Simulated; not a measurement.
# H4S2, RPBE: a self-consistent calculation at fixed positions

Program: an electronic-structure code (development build), plane waves with its own PAW datasets. The cell is a known structure type with other elements put in, at an estimated volume, with no exact symmetry. It was generated, and needn't be a real material.

## Input

Lengths are in Å, energies in eV and positions fractional. Keys for the starting density, mixing and convergence are left out.

```yaml
crystal:
  lattice:
    - [-2.91818512, 5.99706125, 2.99769339]
    - [2.72475928, -0.0353761, 2.87501976]
    - [2.76254642, 2.95729289, -0.07316324]
  atoms:
    - { symbol: H, position: [0.131847, 0.442779, 0.261903] }
    - { symbol: H, position: [0.643633, 0.895024, 0.276412] }
    - { symbol: H, position: [0.351249, 0.155673, 0.820977] }
    - { symbol: H, position: [0.869815, 0.666109, 0.76703] }
    - { symbol: S, position: [0.964144, 0.993322, 0.031224] }
    - { symbol: S, position: [0.504834, 0.505719, 0.98146] }
kpoints:
  mp_grid: { grid: [3, 5, 5], shift: [0.5, 0.5, 0.0] }
magnetization:
  spin_polarized: false
scf:
  occupations: { method: fermi_dirac }
  lower_state_search: "off"
hamiltonian:
  pseudopotentials: { kind: paw }
  xc: rpbe
basis:
  ecutwfc: 420
```

## Result

- Free energy: -1866.3764 eV per cell, -311.0627 eV per atom (its zero depends on the PAW datasets)
- Energy extrapolated to zero smearing: -1866.3644 eV per cell
- Valence electrons: 16
- k-points at the start of the run: 38
- Spin: not polarised

Electrons near each atom are the smooth valence density's integral over a sphere (radii in Å: H 0.66, S 1.32). The spheres may overlap, only waves up to 11 Å⁻¹ are summed, and the values aren't ionic charges.

| Atom | Electrons |
|---|---|
| H 1 | 0.39 |
| H 2 | 0.40 |
| H 3 | 0.40 |
| H 4 | 0.40 |
| S 5 | 4.82 |
| S 6 | 4.81 |

Long-wave Fourier components of the smooth valence density, as the integral over the cell of the density times exp(-iG·r), in electrons:

| h k l | d, Å | Re | Im |
|---|---|---|---|
| 1 0 0 | 6.849 | -0.02 | 1.26 |
| 1 0 1 | 3.573 | -0.05 | -0.38 |
| 0 1 0 | 3.497 | -0.07 | 0.45 |
| 2 0 0 | 3.425 | 5.44 | 1.18 |
| 0 0 1 | 3.386 | 6.10 | -0.28 |
| 0 1 1 | 3.339 | 0.12 | -0.82 |
| 1 -1 0 | 3.325 | 5.95 | 0.56 |
| 1 1 1 | 3.271 | 5.81 | 0.38 |
| 2 0 1 | 2.986 | 2.84 | 1.27 |
| 1 1 0 | 2.940 | 2.75 | 1.09 |
| 1 -1 -1 | 2.789 | 2.47 | -0.34 |
| 1 0 -1 | 2.685 | -0.22 | 0.90 |
| 2 1 1 | 2.674 | -0.08 | 0.56 |
| 2 -1 0 | 2.656 | -0.33 | 0.90 |

This state isn't known to be the ground state.
